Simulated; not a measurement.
# W, a composed functional: a self-consistent calculation at fixed positions

Program: an electronic-structure code (development build), plane waves with its own PAW datasets. The cell matches entry 9006516 of the Crystallography Open Database, at 1.047 times its volume per atom.

## Input

Lengths are in Å, energies in eV and positions fractional. Keys for the starting density, mixing and convergence are left out.

```yaml
crystal:
  lattice:
    - [-1.62963958, 1.62963958, 1.62963958]
    - [1.62963958, -1.62963958, 1.62963958]
    - [1.62963958, 1.62963958, -1.62963958]
  atoms:
    - { symbol: W, position: [0.0, 0.0, 0.0] }
kpoints:
  mp_grid: { grid: [8, 8, 8], shift: [0.5, 0.5, 0.5] }
magnetization:
  spin_polarized: false
scf:
  occupations: { method: fermi_dirac }
  lower_state_search: "off"
hamiltonian:
  pseudopotentials: { kind: paw }
  xc: { exchange: r2scan, correlation: pbesol }
basis:
  ecutwfc: 500
```

## Result

- Free energy: -10409.5355 eV per cell, -10409.5355 eV per atom (its zero depends on the PAW datasets)
- Energy extrapolated to zero smearing: -10409.5263 eV per cell
- Valence electrons: 14
- k-points at the start of the run: 26
- Spin: not polarised

Electrons near each atom are the smooth valence density's integral over a sphere (radii in Å: W 1.40). The spheres may overlap, only waves up to 11 Å⁻¹ are summed, and the values aren't ionic charges.

| Atom | Electrons |
|---|---|
| W 1 | 12.42 |

Long-wave Fourier components of the smooth valence density, as its integral over the cell times exp(-iG·r), in electrons:

| h k l | d, Å | Re | Im |
|---|---|---|---|
| 0 0 1 | 2.305 | 5.01 | 0.00 |
| 0 1 0 | 2.305 | 5.01 | 0.00 |
| 0 1 -1 | 2.305 | 5.01 | 0.00 |
| 1 0 0 | 2.305 | 5.01 | 0.00 |
| 1 0 -1 | 2.305 | 5.01 | 0.00 |
| 1 -1 0 | 2.305 | 5.01 | 0.00 |
| 1 1 -1 | 1.630 | 2.35 | 0.00 |
| 1 -1 1 | 1.630 | 2.35 | 0.00 |
| 1 -1 -1 | 1.630 | 2.35 | 0.00 |
| 0 1 1 | 1.331 | 1.18 | 0.00 |
| 0 1 -2 | 1.331 | 1.18 | 0.00 |
| 0 2 -1 | 1.331 | 1.18 | 0.00 |
| 1 0 1 | 1.331 | 1.18 | 0.00 |
| 1 0 -2 | 1.331 | 1.18 | 0.00 |

This state isn't known to be the ground state.
